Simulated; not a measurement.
# Ba2Mg2F8Pt3Lu, a composed functional: a self-consistent calculation at fixed positions

Program: an electronic-structure code (development build), plane waves with its own PAW datasets. The cell is a stack of two films. It was generated, and needn't be a real material.

## Input

Lengths are in Å, energies in eV and positions fractional. Keys for the starting density, mixing and convergence are left out.

```yaml
crystal:
  lattice:
    - [4.102908, -0.009803, 0.031002]
    - [0.013844, -5.856008, -0.053154]
    - [0.081186, 0.098569, 10.497855]
  atoms:
    - { symbol: Ba, position: [0.006631, 0.839917, 0.211838] }
    - { symbol: Ba, position: [0.510079, 0.339288, 0.497684] }
    - { symbol: Mg, position: [0.520958, 0.361564, 0.122424] }
    - { symbol: Mg, position: [0.016788, 0.869419, 0.574334] }
    - { symbol: F, position: [0.538927, 0.577155, 0.265283] }
    - { symbol: F, position: [0.00397, 0.093886, 0.419619] }
    - { symbol: F, position: [0.523884, 0.116977, 0.230507] }
    - { symbol: F, position: [0.994891, 0.61796, 0.464486] }
    - { symbol: F, position: [0.490146, 0.685378, 0.031311] }
    - { symbol: F, position: [0.022325, 0.190898, 0.649911] }
    - { symbol: F, position: [0.024338, 0.385494, 0.092412] }
    - { symbol: F, position: [0.50169, 0.878864, 0.573563] }
    - { symbol: Pt, position: [0.336094, 0.618103, 0.755663] }
    - { symbol: Pt, position: [0.824778, 0.371227, 0.8945] }
    - { symbol: Pt, position: [0.313938, 0.118207, 0.762235] }
    - { symbol: Lu, position: [0.81129, 0.869063, 0.900547] }
kpoints:
  mp_grid: { grid: [5, 3, 2], shift: [0.5, 0.5, 0.0] }
magnetization:
  spin_polarized: false
scf:
  occupations: { method: fermi_dirac }
  lower_state_search: "off"
hamiltonian:
  pseudopotentials: { kind: paw }
  xc: { exchange: pbe, correlation: pbe }
basis:
  ecutwfc: 420
```

## Result

- Free energy: -74529.9177 eV per cell, -4658.1199 eV per atom (its zero depends on the PAW datasets)
- Energy extrapolated to zero smearing: -74529.8594 eV per cell
- Valence electrons: 175
- k-points at the start of the run: 16
- Spin: not polarised

Electrons near each atom are the smooth valence density's integral over a sphere (radii in Å: Ba 1.40, Mg 1.40, F 0.96, Pt 1.40, Lu 1.40). The spheres may overlap, only waves up to 11 Å⁻¹ are summed, and the values aren't ionic charges.

| Atom | Electrons |
|---|---|
| Ba 1 | 7.38 |
| Ba 2 | 7.40 |
| Mg 3 | 9.80 |
| Mg 4 | 9.80 |
| F 5 | 6.75 |
| F 6 | 6.74 |
| F 7 | 6.76 |
| F 8 | 6.75 |
| F 9 | 6.72 |
| F 10 | 6.94 |
| F 11 | 6.73 |
| F 12 | 6.74 |
| Pt 13 | 16.90 |
| Pt 14 | 16.90 |
| Pt 15 | 17.50 |
| Lu 16 | 22.94 |

Long-wave Fourier components of the smooth valence density, as its integral over the cell times exp(-iG·r), in electrons:

| h k l | d, Å | Re | Im |
|---|---|---|---|
| 0 0 1 | 10.496 | 16.2 | 33.0 |
| 0 1 0 | 5.855 | 3.70 | 4.12 |
| 0 0 2 | 5.248 | -6.40 | 8.70 |
| 0 1 -1 | 5.154 | -6.76 | -11.5 |
| 0 1 1 | 5.074 | -16.8 | 11.8 |
| 1 0 0 | 4.103 | 1.21 | 7.13 |
| 0 1 -2 | 3.944 | 4.11 | 4.07 |
| 0 1 2 | 3.872 | -9.22 | 11.8 |
| 1 0 1 | 3.841 | 1.89 | 30.5 |
| 1 0 -1 | 3.801 | -15.8 | 14.9 |
| 0 0 3 | 3.498 | -25.7 | 10.0 |
| 1 1 0 | 3.368 | 8.73 | 3.69 |
| 1 -1 0 | 3.352 | 17.9 | 0.10 |
| 1 0 2 | 3.256 | -3.43 | 39.5 |

This state isn't known to be the ground state.
